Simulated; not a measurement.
# Te2Zr6Sb, r2SCAN: a self-consistent calculation at fixed positions

Program: an electronic-structure code (development build), plane waves with its own PAW datasets. The cell is a known structure type with other elements put in, at an estimated volume. It was generated, and needn't be a real material.

## Input

Lengths are in Å, energies in eV and positions fractional. Keys for the starting density, mixing and convergence are left out.

```yaml
crystal:
  lattice:
    - [7.964678, 0.0, 0.0]
    - [-3.982339, 6.897618, 0.0]
    - [0.0, 0.0, 3.725926]
  atoms:
    - { symbol: Te, position: [0.3333, 0.6667, 0.5] }
    - { symbol: Te, position: [0.6667, 0.3333, 0.5] }
    - { symbol: Zr, position: [0.5961, 0.0, 0.0] }
    - { symbol: Zr, position: [0.4039, 0.4039, 0.0] }
    - { symbol: Zr, position: [0.0, 0.5961, 0.0] }
    - { symbol: Zr, position: [0.2428, 0.0, 0.5] }
    - { symbol: Zr, position: [0.7572, 0.7572, 0.5] }
    - { symbol: Zr, position: [0.0, 0.2428, 0.5] }
    - { symbol: Sb, position: [0.0, 0.0, 0.0] }
kpoints:
  mp_grid: { grid: [3, 3, 5], shift: [0.0, 0.0, 0.0] }
magnetization:
  spin_polarized: false
scf:
  occupations: { method: cold, width: 0.0553 }
  lower_state_search: "off"
hamiltonian:
  pseudopotentials: { kind: paw }
  xc: r2scan
basis:
  ecutwfc: 500
```

## Result

- Free energy: -45663.7835 eV per cell, -5073.7537 eV per atom (its zero depends on the PAW datasets)
- Energy extrapolated to zero smearing: -45663.7853 eV per cell
- Valence electrons: 119
- k-points at the start of the run: 12
- Spin: not polarised

Electrons near each atom are the smooth valence density's integral over a sphere (radii in Å: Te 1.40, Zr 1.40, Sb 1.40). The spheres may overlap, only waves up to 11 Å⁻¹ are summed, and the values aren't ionic charges.

| Atom | Electrons |
|---|---|
| Te 1 | 14.29 |
| Te 2 | 14.29 |
| Zr 3 | 9.92 |
| Zr 4 | 9.92 |
| Zr 5 | 9.92 |
| Zr 6 | 10.14 |
| Zr 7 | 10.14 |
| Zr 8 | 10.14 |
| Sb 9 | 13.73 |

Long-wave Fourier components of the smooth valence density, as its integral over the cell times exp(-iG·r), in electrons:

| h k l | d, Å | Re | Im |
|---|---|---|---|
| 0 1 0 | 6.898 | 3.84 | 0.00 |
| 1 0 0 | 6.898 | 3.84 | 0.00 |
| 1 -1 0 | 6.898 | 3.82 | 0.00 |
| 1 1 0 | 3.982 | 16.7 | 1.15 |
| 1 -2 0 | 3.982 | 16.7 | 1.15 |
| 2 -1 0 | 3.982 | 16.7 | -1.15 |
| 0 0 1 | 3.726 | -11.6 | 0.00 |
| 0 2 0 | 3.449 | 4.16 | 0.00 |
| 2 0 0 | 3.449 | 4.16 | 0.00 |
| 2 -2 0 | 3.449 | 4.19 | 0.00 |
| 0 1 1 | 3.278 | 8.28 | 0.00 |
| 0 1 -1 | 3.278 | 8.28 | 0.00 |
| 1 0 1 | 3.278 | 8.28 | 0.00 |
| 1 0 -1 | 3.278 | 8.28 | 0.00 |

This state isn't known to be the ground state.
